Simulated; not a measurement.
# BaSc2NiO5, a composed functional: a self-consistent calculation at fixed positions

Program: an electronic-structure code (development build), plane waves with its own PAW datasets. The cell is a known structure type with other elements put in, then strained and with its atoms displaced. It was generated, and needn't be a real material.

## Input

Lengths are in Å, energies in eV and positions fractional. Keys for the starting density, mixing and convergence are left out.

```yaml
crystal:
  lattice:
    - [-0.027366, 5.670905, -0.173526]
    - [3.662648, -0.017942, -0.059365]
    - [1.906624, 2.997017, -5.775739]
  atoms:
    - { symbol: Ba, position: [0.483131, 0.519209, 0.998857] }
    - { symbol: Sc, position: [0.197964, 0.681383, 0.599814] }
    - { symbol: Sc, position: [0.793423, 0.30173, 0.427905] }
    - { symbol: Ni, position: [0.034921, 0.024001, 0.970487] }
    - { symbol: O, position: [0.423738, 0.155749, 0.674544] }
    - { symbol: O, position: [0.922281, 0.132116, 0.715802] }
    - { symbol: O, position: [0.599487, 0.814479, 0.331638] }
    - { symbol: O, position: [0.082798, 0.838913, 0.32666] }
    - { symbol: O, position: [0.024188, 0.538964, 0.006258] }
kpoints:
  mp_grid: { grid: [4, 5, 3], shift: [0.0, 0.0, 0.5] }
magnetization:
  spin_polarized: false
scf:
  occupations: { method: fermi_dirac }
  lower_state_search: "off"
hamiltonian:
  pseudopotentials: { kind: paw }
  xc: { exchange: r2scan, correlation: pbesol }
basis:
  ecutwfc: 500
```

## Result

- Free energy: -18974.1840 eV per cell, -2108.2427 eV per atom (its zero depends on the PAW datasets)
- Energy extrapolated to zero smearing: -18974.1284 eV per cell
- Valence electrons: 80
- k-points at the start of the run: 31
- Spin: not polarised

Electrons near each atom are the smooth valence density's integral over a sphere (radii in Å: Ba 1.40, Sc 1.40, Ni 1.38, O 0.95). The spheres may overlap, only waves up to 11 Å⁻¹ are summed, and the values aren't ionic charges.

| Atom | Electrons |
|---|---|
| Ba 1 | 7.39 |
| Sc 2 | 9.64 |
| Sc 3 | 9.74 |
| Ni 4 | 18.30 |
| O 5 | 5.76 |
| O 6 | 5.71 |
| O 7 | 5.67 |
| O 8 | 5.68 |
| O 9 | 5.85 |

Long-wave Fourier components of the smooth valence density, as its integral over the cell times exp(-iG·r), in electrons:

| h k l | d, Å | Re | Im |
|---|---|---|---|
| 0 0 1 | 5.649 | 4.21 | 4.73 |
| 1 0 1 | 5.191 | 20.4 | -2.23 |
| 1 0 0 | 4.943 | 19.9 | -4.29 |
| 0 1 1 | 3.516 | 13.9 | 2.60 |
| 0 1 0 | 3.450 | 10.7 | 0.30 |
| 1 0 2 | 3.228 | 2.32 | 2.86 |
| 1 -1 0 | 3.090 | 1.56 | -0.43 |
| 1 1 1 | 3.059 | 0.49 | -0.55 |
| 1 0 -1 | 3.051 | 5.08 | -7.14 |
| 2 0 1 | 2.831 | 14.4 | -1.62 |
| 0 0 2 | 2.825 | 13.9 | 5.51 |
| 1 1 2 | 2.760 | 22.4 | 2.41 |
| 1 -1 1 | 2.718 | 19.7 | 1.52 |
| 1 -1 -1 | 2.704 | 21.1 | -1.23 |

This state isn't known to be the ground state.
